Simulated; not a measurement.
# Mo2Al2Dy2, a composed functional: a self-consistent calculation at fixed positions

Program: an electronic-structure code (development build), plane waves with its own PAW datasets. The cell is a known structure type with other elements put in, at an estimated volume. It was generated, and needn't be a real material.

## Input

Lengths are in Å, energies in eV and positions fractional. Keys for the starting density, mixing and convergence are left out.

```yaml
crystal:
  lattice:
    - [3.951368, 0.0, 0.0]
    - [0.0, 3.951368, 0.0]
    - [0.0, 0.0, 7.4502]
  atoms:
    - { symbol: Mo, position: [0.75, 0.25, 0.0] }
    - { symbol: Mo, position: [0.25, 0.75, 0.0] }
    - { symbol: Al, position: [0.25, 0.25, 0.259] }
    - { symbol: Al, position: [0.75, 0.75, 0.741] }
    - { symbol: Dy, position: [0.25, 0.25, 0.656] }
    - { symbol: Dy, position: [0.75, 0.75, 0.344] }
kpoints:
  mp_grid: { grid: [5, 5, 3], shift: [0.0, 0.0, 0.0] }
magnetization:
  spin_polarized: false
scf:
  occupations: { method: fermi_dirac }
  lower_state_search: "off"
hamiltonian:
  pseudopotentials: { kind: paw }
  xc:
    exchange: { pbe: { weight: 1.0, kappa: 1.24, mu: 0.2634 } }
    correlation: lyp
basis:
  ecutwfc: 420
```

## Result

- Free energy: -32386.9148 eV per cell, -5397.8191 eV per atom (its zero depends on the PAW datasets)
- Energy extrapolated to zero smearing: -32386.2764 eV per cell
- Valence electrons: 74
- k-points at the start of the run: 12
- Spin: not polarised

Electrons near each atom are the smooth valence density's integral over a sphere (radii in Å: Mo 1.40, Al 1.40, Dy 1.40). The spheres may overlap, only waves up to 11 Å⁻¹ are summed, and the values aren't ionic charges.

| Atom | Electrons |
|---|---|
| Mo 1 | 12.71 |
| Mo 2 | 12.71 |
| Al 3 | 2.46 |
| Al 4 | 2.46 |
| Dy 5 | 18.07 |
| Dy 6 | 18.07 |

Long-wave Fourier components of the smooth valence density, as its integral over the cell times exp(-iG·r), in electrons:

| h k l | d, Å | Re | Im |
|---|---|---|---|
| 0 0 1 | 7.450 | 4.62 | 0.00 |
| 0 0 2 | 3.725 | 5.39 | 0.00 |
| 0 1 1 | 3.491 | 21.3 | 0.00 |
| 0 1 -1 | 3.491 | -21.3 | 0.00 |
| 1 0 1 | 3.491 | 21.3 | 0.00 |
| 1 0 -1 | 3.491 | -21.3 | 0.00 |
| 1 1 0 | 2.794 | -10.6 | 0.00 |
| 1 -1 0 | 2.794 | 10.6 | 0.00 |
| 0 1 2 | 2.711 | -21.6 | 0.00 |
| 0 1 -2 | 2.711 | 21.6 | 0.00 |
| 1 0 2 | 2.711 | -21.6 | 0.00 |
| 1 0 -2 | 2.711 | 21.6 | 0.00 |
| 1 1 1 | 2.616 | 26.0 | 0.00 |
| 1 1 -1 | 2.616 | 26.0 | 0.00 |

A later search on this cell and these settings reached a state 17 meV per atom lower, so the state above isn't the ground state.
